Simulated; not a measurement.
# Ho3Li3Cd3, PBE +U: a self-consistent calculation at fixed positions

Program: an electronic-structure code (development build), plane waves with its own PAW datasets. The cell is a known structure type with other elements put in, at an estimated volume. It was generated, and needn't be a real material.

## Input

Lengths are in Å, energies in eV and positions fractional. Keys for the starting density, mixing and convergence are left out.

```yaml
crystal:
  lattice:
    - [2.35366721, 4.07666863, 0.0]
    - [-2.35366721, 4.07666863, 0.0]
    - [0.0, 0.0, 10.48725137]
  atoms:
    - { symbol: Ho, position: [0.0, 0.0, 0.3342] }
    - { symbol: Ho, position: [0.0, 0.0, 0.6658] }
    - { symbol: Ho, position: [0.0, 0.0, 0.0] }
    - { symbol: Li, position: [0.6667, 0.6666, 0.208] }
    - { symbol: Li, position: [0.6666, 0.6667, 0.792] }
    - { symbol: Li, position: [0.3333, 0.3334, 0.5] }
    - { symbol: Cd, position: [0.3333, 0.3334, 0.1533] }
    - { symbol: Cd, position: [0.3334, 0.3333, 0.8467] }
    - { symbol: Cd, position: [0.6667, 0.6666, 0.5] }
kpoints:
  mp_grid: { grid: [5, 5, 2], shift: [0.0, 0.0, 0.0] }
magnetization:
  spin_polarized: true
scf:
  occupations: { method: fermi_dirac }
hamiltonian:
  pseudopotentials: { kind: paw }
  xc: pbe
  hubbard:
    projectors: all-electron-ortho-atomic
    sites: [{ species: Ho, l: f, u_eff: 7.33 }]
basis:
  ecutwfc: 420
```

## Result

- Free energy: -59334.5323 eV per cell, -6592.7258 eV per atom (its zero depends on the PAW datasets)
- Energy extrapolated to zero smearing: -59334.3898 eV per cell
- Valence electrons: 132
- k-points at the start of the run: 26
- Spin: collinear
- Total spin moment of the cell: about 14.1 μB

Electrons near each atom are the smooth valence density's integral over a sphere (radii in Å: Ho 1.40, Li 1.40, Cd 1.40). The spheres may overlap, only waves up to 11 Å⁻¹ are summed, and the values aren't ionic charges. The spin moments are the program's own, from other spheres that don't overlap.

| Atom | Electrons | Spin moment, μB |
|---|---|---|
| Ho 1 | 18.72 | 4.23 |
| Ho 2 | 18.72 | 4.23 |
| Ho 3 | 18.70 | 4.21 |
| Li 4 | 2.82 | 0.05 |
| Li 5 | 2.82 | 0.05 |
| Li 6 | 2.82 | 0.03 |
| Cd 7 | 18.86 | 0.03 |
| Cd 8 | 18.86 | 0.03 |
| Cd 9 | 18.90 | 0.04 |

Long-wave Fourier components of the smooth valence density, as its integral over the cell times exp(-iG·r), in electrons:

| h k l | d, Å | Re | Im |
|---|---|---|---|
| 0 0 1 | 10.487 | 1.18 | 0.00 |
| 0 0 2 | 5.244 | 3.80 | 0.00 |
| 0 1 0 | 4.077 | 20.5 | -11.9 |
| 1 0 0 | 4.077 | 20.6 | -11.8 |
| 1 1 0 | 4.077 | 20.6 | 11.9 |
| 0 1 1 | 3.800 | -0.72 | -25.8 |
| 0 1 -1 | 3.800 | -0.73 | -25.8 |
| 1 0 1 | 3.800 | -0.74 | -25.8 |
| 1 0 -1 | 3.800 | -0.73 | -25.8 |
| 1 1 1 | 3.800 | -0.73 | 25.8 |
| 1 1 -1 | 3.800 | -0.73 | 25.8 |
| 0 0 3 | 3.496 | -4.53 | 0.00 |
| 0 1 2 | 3.218 | -1.17 | 16.1 |
| 0 1 -2 | 3.218 | -1.18 | 16.1 |

A later search on this cell and these settings reached a lower state, so the state above isn't the ground state. An open f shell has many self-consistent states, and a run often ends in a higher one.
